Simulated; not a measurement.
# CdRb2F6, r2SCAN: a self-consistent calculation at fixed positions

Program: an electronic-structure code (development build), plane waves with its own PAW datasets. The cell is a known structure type with other elements put in, at an estimated volume. It was generated, and needn't be a real material.

## Input

Lengths are in Å, energies in eV and positions fractional. Keys for the starting density, mixing and convergence are left out.

```yaml
crystal:
  lattice:
    - [0.0, 4.362867, 4.362867]
    - [4.362867, 0.0, 4.362867]
    - [4.362867, 4.362867, 0.0]
  atoms:
    - { symbol: Cd, position: [0.0, 0.0, 0.0] }
    - { symbol: Rb, position: [0.25, 0.25, 0.25] }
    - { symbol: Rb, position: [0.75, 0.75, 0.75] }
    - { symbol: F, position: [0.798, 0.202, 0.202] }
    - { symbol: F, position: [0.202, 0.798, 0.202] }
    - { symbol: F, position: [0.202, 0.798, 0.798] }
    - { symbol: F, position: [0.798, 0.202, 0.798] }
    - { symbol: F, position: [0.202, 0.202, 0.798] }
    - { symbol: F, position: [0.798, 0.798, 0.202] }
kpoints:
  mp_grid: { grid: [4, 4, 4], shift: [0.0, 0.0, 0.0] }
magnetization:
  spin_polarized: false
scf:
  occupations: { method: fermi_dirac }
  lower_state_search: "off"
hamiltonian:
  pseudopotentials: { kind: paw }
  xc: r2scan
basis:
  ecutwfc: 500
```

## Result

- Free energy: -19678.8737 eV per cell, -2186.5415 eV per atom (its zero depends on the PAW datasets)
- Energy extrapolated to zero smearing: -19678.7466 eV per cell
- Valence electrons: 80
- k-points at the start of the run: 8
- Spin: not polarised

Electrons near each atom are the smooth valence density's integral over a sphere (radii in Å: Cd 1.40, Rb 1.40, F 0.96). The spheres may overlap, only waves up to 11 Å⁻¹ are summed, and the values aren't ionic charges.

| Atom | Electrons |
|---|---|
| Cd 1 | 22.13 |
| Rb 2 | 7.44 |
| Rb 3 | 7.44 |
| F 4 | 6.84 |
| F 5 | 6.84 |
| F 6 | 6.84 |
| F 7 | 6.84 |
| F 8 | 6.84 |
| F 9 | 6.84 |

Long-wave Fourier components of the smooth valence density, as its integral over the cell times exp(-iG·r), in electrons:

| h k l | d, Å | Re | Im |
|---|---|---|---|
| 0 0 1 | 5.038 | 28.3 | 0.00 |
| 0 1 0 | 5.038 | 28.3 | 0.00 |
| 1 0 0 | 5.038 | 28.3 | 0.00 |
| 1 1 1 | 5.038 | 28.3 | 0.00 |
| 0 1 1 | 4.363 | 19.0 | 0.00 |
| 1 0 1 | 4.363 | 19.0 | 0.00 |
| 1 1 0 | 4.363 | 19.0 | 0.00 |
| 0 1 -1 | 3.085 | 14.9 | 0.00 |
| 1 0 -1 | 3.085 | 14.9 | 0.00 |
| 1 1 2 | 3.085 | 14.9 | 0.00 |
| 1 2 1 | 3.085 | 14.9 | 0.00 |
| 1 -1 0 | 3.085 | 14.9 | 0.00 |
| 2 1 1 | 3.085 | 14.9 | 0.00 |
| 1 1 -1 | 2.631 | 10.1 | 0.00 |

This state isn't known to be the ground state.
